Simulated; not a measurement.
# AgCe3O6, r2SCAN: a self-consistent calculation at fixed positions

Program: an electronic-structure code (development build), plane waves with its own PAW datasets. The cell is a known structure type with other elements put in, at an estimated volume. It was generated, and needn't be a real material.

## Input

Lengths are in Å, energies in eV and positions fractional. Keys for the starting density, mixing and convergence are left out.

```yaml
crystal:
  lattice:
    - [3.668298, 0.0, 0.0]
    - [-0.088258, 5.562796, 0.0]
    - [-1.569959, -0.127338, 6.822944]
  atoms:
    - { symbol: Ag, position: [0.0, 0.0, 0.0] }
    - { symbol: Ce, position: [0.388, 0.478, 0.2379] }
    - { symbol: Ce, position: [0.612, 0.522, 0.7621] }
    - { symbol: O, position: [0.162, 0.303, 0.885] }
    - { symbol: O, position: [0.838, 0.697, 0.115] }
    - { symbol: O, position: [0.484, 0.741, 0.478] }
    - { symbol: O, position: [0.516, 0.259, 0.522] }
    - { symbol: O, position: [0.13, 0.797, 0.793] }
    - { symbol: O, position: [0.87, 0.203, 0.207] }
    - { symbol: Ce, position: [0.0, 0.0, 0.5] }
kpoints:
  mp_grid: { grid: [5, 3, 3], shift: [0.0, 0.0, 0.5] }
magnetization:
  spin_polarized: false
scf:
  occupations: { method: fermi_dirac }
  lower_state_search: standard
hamiltonian:
  pseudopotentials: { kind: paw }
  xc: r2scan
basis:
  ecutwfc: 500
```

## Result

- Free energy: -30797.7889 eV per cell, -3079.7789 eV per atom (its zero depends on the PAW datasets)
- Energy extrapolated to zero smearing: -30797.5931 eV per cell
- Valence electrons: 91
- k-points at the start of the run: 23
- Spin: not polarised

Electrons near each atom are the smooth valence density's integral over a sphere (radii in Å: Ag 1.40, Ce 1.40, O 0.95). The spheres may overlap, only waves up to 11 Å⁻¹ are summed, and the values aren't ionic charges.

| Atom | Electrons |
|---|---|
| Ag 1 | 18.70 |
| Ce 2 | 9.47 |
| Ce 3 | 9.47 |
| O 4 | 5.72 |
| O 5 | 5.72 |
| O 6 | 5.81 |
| O 7 | 5.81 |
| O 8 | 5.76 |
| O 9 | 5.76 |
| Ce 10 | 9.43 |

Long-wave Fourier components of the smooth valence density, as its integral over the cell times exp(-iG·r), in electrons:

| h k l | d, Å | Re | Im |
|---|---|---|---|
| 0 0 1 | 6.823 | 9.54 | 0.00 |
| 0 1 0 | 5.562 | 7.00 | 0.00 |
| 0 1 -1 | 4.351 | 9.53 | 0.00 |
| 0 1 1 | 4.272 | 2.14 | 0.00 |
| 1 0 0 | 3.574 | 13.0 | 0.00 |
| 1 0 -1 | 3.506 | 17.9 | 0.00 |
| 0 0 2 | 3.412 | 10.5 | 0.00 |
| 1 -1 0 | 3.034 | 26.0 | 0.00 |
| 1 1 0 | 2.980 | 23.8 | 0.00 |
| 1 -1 -1 | 2.979 | 2.96 | 0.00 |
| 1 1 -1 | 2.953 | -0.30 | 0.00 |
| 0 1 -2 | 2.933 | 21.0 | 0.00 |
| 1 0 1 | 2.909 | 27.0 | 0.00 |
| 0 1 2 | 2.884 | 23.4 | 0.00 |

This state isn't known to be the ground state.
